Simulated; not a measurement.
# Er2S2, PBE: a self-consistent calculation at fixed positions

Program: an electronic-structure code (development build), plane waves with its own PAW datasets. The cell is a known structure type with other elements put in, at an estimated volume. It was generated, and needn't be a real material.

## Input

Lengths are in Å, energies in eV and positions fractional. Keys for the starting density, mixing and convergence are left out.

```yaml
crystal:
  lattice:
    - [2.738857, 2.738857, 5.477714]
    - [5.477714, 2.738857, 2.738857]
    - [2.738857, 5.477714, 2.738857]
  atoms:
    - { symbol: Er, position: [0.0, 0.0, 0.0], spin: 3.0 }
    - { symbol: Er, position: [0.5, 0.5, 0.5], spin: 3.0 }
    - { symbol: S, position: [0.25, 0.25, 0.25] }
    - { symbol: S, position: [0.75, 0.75, 0.75] }
kpoints:
  mp_grid: { grid: [5, 5, 5], shift: [0.0, 0.0, 0.0] }
magnetization:
  spin_polarized: true
scf:
  occupations: { method: fermi_dirac }
hamiltonian:
  pseudopotentials: { kind: paw }
  xc: pbe
basis:
  ecutwfc: 420
```

## Result

- Free energy: -25987.1550 eV per cell, -6496.7888 eV per atom (its zero depends on the PAW datasets)
- Energy extrapolated to zero smearing: -25987.0161 eV per cell
- Valence electrons: 56
- k-points at the start of the run: 63 (the crystal's symmetry wasn't imposed)
- Spin: collinear
- Total spin moment of the cell: about 4.7 μB

Electrons near each atom are the smooth valence density's integral over a sphere (radii in Å: Er 1.40, S 1.32). The spheres may overlap, only waves up to 11 Å⁻¹ are summed, and the values aren't ionic charges. The spin moments are the program's own, from other spheres that don't overlap.

| Atom | Electrons | Spin moment, μB |
|---|---|---|
| Er 1 | 20.08 | 2.38 |
| Er 2 | 20.08 | 2.38 |
| S 3 | 5.53 | -0.01 |
| S 4 | 5.53 | -0.01 |

Long-wave Fourier components of the smooth valence density, as its integral over the cell times exp(-iG·r), in electrons:

| h k l | d, Å | Re | Im |
|---|---|---|---|
| 2 2 2 | 3.163 | 24.2 | 0.00 |
| 0 1 1 | 3.163 | 24.2 | 0.00 |
| 1 0 1 | 3.163 | 24.2 | 0.00 |
| 1 1 0 | 3.163 | 24.2 | 0.00 |
| 1 1 2 | 2.739 | 31.8 | 0.00 |
| 2 1 1 | 2.739 | 31.8 | 0.00 |
| 1 2 1 | 2.739 | 31.8 | 0.00 |
| 1 0 -1 | 1.937 | 21.0 | 0.00 |
| 3 2 3 | 1.937 | 21.0 | 0.00 |
| 0 1 -1 | 1.937 | 21.0 | 0.00 |
| 1 -1 0 | 1.937 | 21.0 | 0.00 |
| 2 3 3 | 1.937 | 21.0 | 0.00 |
| 3 3 2 | 1.937 | 21.0 | 0.00 |
| 3 1 2 | 1.652 | 15.5 | 0.00 |

This state isn't known to be the ground state. An open f shell has many self-consistent states, and a run often ends in a higher one.
